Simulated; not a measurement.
# Cl6Y2, a composed functional: a self-consistent calculation at fixed positions

Program: an electronic-structure code (development build), plane waves with its own PAW datasets. The cell is disordered. It was generated, and needn't be a real material.

## Input

Lengths are in Å, energies in eV and positions fractional. Keys for the starting density, mixing and convergence are left out.

```yaml
crystal:
  lattice:
    - [6.550122, 0.452199, 0.617939]
    - [1.662025, 6.135808, -3.743609]
    - [-0.951595, 1.735559, 5.695138]
  atoms:
    - { symbol: Cl, position: [0.105507, 0.409615, 0.446302] }
    - { symbol: Cl, position: [0.51695, 0.422858, 0.281553] }
    - { symbol: "Y", position: [0.309534, 0.918566, 0.346638] }
    - { symbol: "Y", position: [0.766162, 0.248208, 0.736663] }
    - { symbol: Cl, position: [0.529277, 0.729596, 0.792396] }
    - { symbol: Cl, position: [0.824433, 0.648713, 0.221833] }
    - { symbol: Cl, position: [0.759903, 0.021116, 0.158042] }
    - { symbol: Cl, position: [0.053413, 0.725302, 0.848056] }
kpoints:
  mp_grid: { grid: [3, 3, 3], shift: [0.0, 0.0, 0.5] }
magnetization:
  spin_polarized: false
scf:
  occupations: { method: fermi_dirac }
  lower_state_search: "off"
hamiltonian:
  pseudopotentials: { kind: paw }
  xc: { exchange: r2scan, correlation: pbesol }
basis:
  ecutwfc: 500
```

## Result

- Free energy: -14256.8551 eV per cell, -1782.1069 eV per atom (its zero depends on the PAW datasets)
- Energy extrapolated to zero smearing: -14256.7501 eV per cell
- Valence electrons: 64
- k-points at the start of the run: 14
- Spin: not polarised

Electrons near each atom are the smooth valence density's integral over a sphere (radii in Å: Cl 1.28, Y 1.40). The spheres may overlap, only waves up to 11 Å⁻¹ are summed, and the values aren't ionic charges.

| Atom | Electrons |
|---|---|
| Cl 1 | 6.07 |
| Cl 2 | 6.14 |
| Y 3 | 8.33 |
| Y 4 | 8.35 |
| Cl 5 | 6.13 |
| Cl 6 | 6.11 |
| Cl 7 | 6.13 |
| Cl 8 | 6.11 |

Long-wave Fourier components of the smooth valence density, as its integral over the cell times exp(-iG·r), in electrons:

| h k l | d, Å | Re | Im |
|---|---|---|---|
| 0 1 0 | 6.903 | -2.58 | 5.99 |
| 1 0 0 | 6.412 | -0.59 | 8.10 |
| 0 0 1 | 5.795 | -2.78 | -6.69 |
| 1 1 0 | 5.348 | 4.70 | -1.26 |
| 0 1 -1 | 5.187 | 2.71 | 8.83 |
| 1 1 -1 | 4.383 | 1.66 | -0.27 |
| 1 0 1 | 4.336 | -2.68 | 11.8 |
| 1 0 -1 | 4.264 | 3.71 | 5.60 |
| 1 -1 0 | 4.239 | -8.20 | -0.60 |
| 0 1 1 | 3.942 | 3.42 | 4.61 |
| 1 -1 1 | 3.755 | -3.06 | -8.46 |
| 1 1 1 | 3.594 | 3.46 | 13.2 |
| 0 2 0 | 3.452 | -4.18 | 4.73 |
| 0 2 -1 | 3.400 | -10.4 | 11.0 |

This state isn't known to be the ground state.
